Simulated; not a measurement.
# TlCl, PBE: a self-consistent calculation at fixed positions

Program: an electronic-structure code (development build), plane waves with its own PAW datasets. The cell is a known structure type with other elements put in, at an estimated volume. It was generated, and needn't be a real material.

## Input

Lengths are in Å, energies in eV and positions fractional. Keys for the starting density, mixing and convergence are left out.

```yaml
crystal:
  lattice:
    - [3.83736, 0.0, 0.0]
    - [0.0, 3.83736, 0.0]
    - [0.0, 0.0, 3.83736]
  atoms:
    - { symbol: Tl, position: [0.0, 0.0, 0.0] }
    - { symbol: Cl, position: [0.5, 0.5, 0.5] }
kpoints:
  mp_grid: { grid: [5, 5, 5], shift: [0.0, 0.0, 0.0] }
magnetization:
  spin_polarized: false
scf:
  occupations: { method: fermi_dirac }
  lower_state_search: "off"
hamiltonian:
  pseudopotentials: { kind: paw }
  xc: pbe
basis:
  ecutwfc: 420
```

## Result

- Free energy: -12525.6002 eV per cell, -6262.8001 eV per atom (its zero depends on the PAW datasets)
- Energy extrapolated to zero smearing: -12525.6002 eV per cell
- Valence electrons: 20
- k-points at the start of the run: 10
- Spin: not polarised

Electrons near each atom are the smooth valence density's integral over a sphere (radii in Å: Tl 1.40, Cl 1.28). The spheres may overlap, only waves up to 11 Å⁻¹ are summed, and the values aren't ionic charges.

| Atom | Electrons |
|---|---|
| Tl 1 | 11.12 |
| Cl 2 | 6.16 |

Long-wave Fourier components of the smooth valence density, as its integral over the cell times exp(-iG·r), in electrons:

| h k l | d, Å | Re | Im |
|---|---|---|---|
| 0 0 1 | 3.837 | 3.87 | 0.00 |
| 0 1 0 | 3.837 | 3.87 | 0.00 |
| 1 0 0 | 3.837 | 3.87 | 0.00 |
| 0 1 1 | 2.713 | 9.18 | 0.00 |
| 0 1 -1 | 2.713 | 9.18 | 0.00 |
| 1 0 1 | 2.713 | 9.18 | 0.00 |
| 1 0 -1 | 2.713 | 9.18 | 0.00 |
| 1 1 0 | 2.713 | 9.18 | 0.00 |
| 1 -1 0 | 2.713 | 9.18 | 0.00 |
| 1 1 1 | 2.216 | 2.79 | 0.00 |
| 1 1 -1 | 2.216 | 2.79 | 0.00 |
| 1 -1 1 | 2.216 | 2.79 | 0.00 |
| 1 -1 -1 | 2.216 | 2.79 | 0.00 |
| 0 0 2 | 1.919 | 4.69 | 0.00 |

This state isn't known to be the ground state.
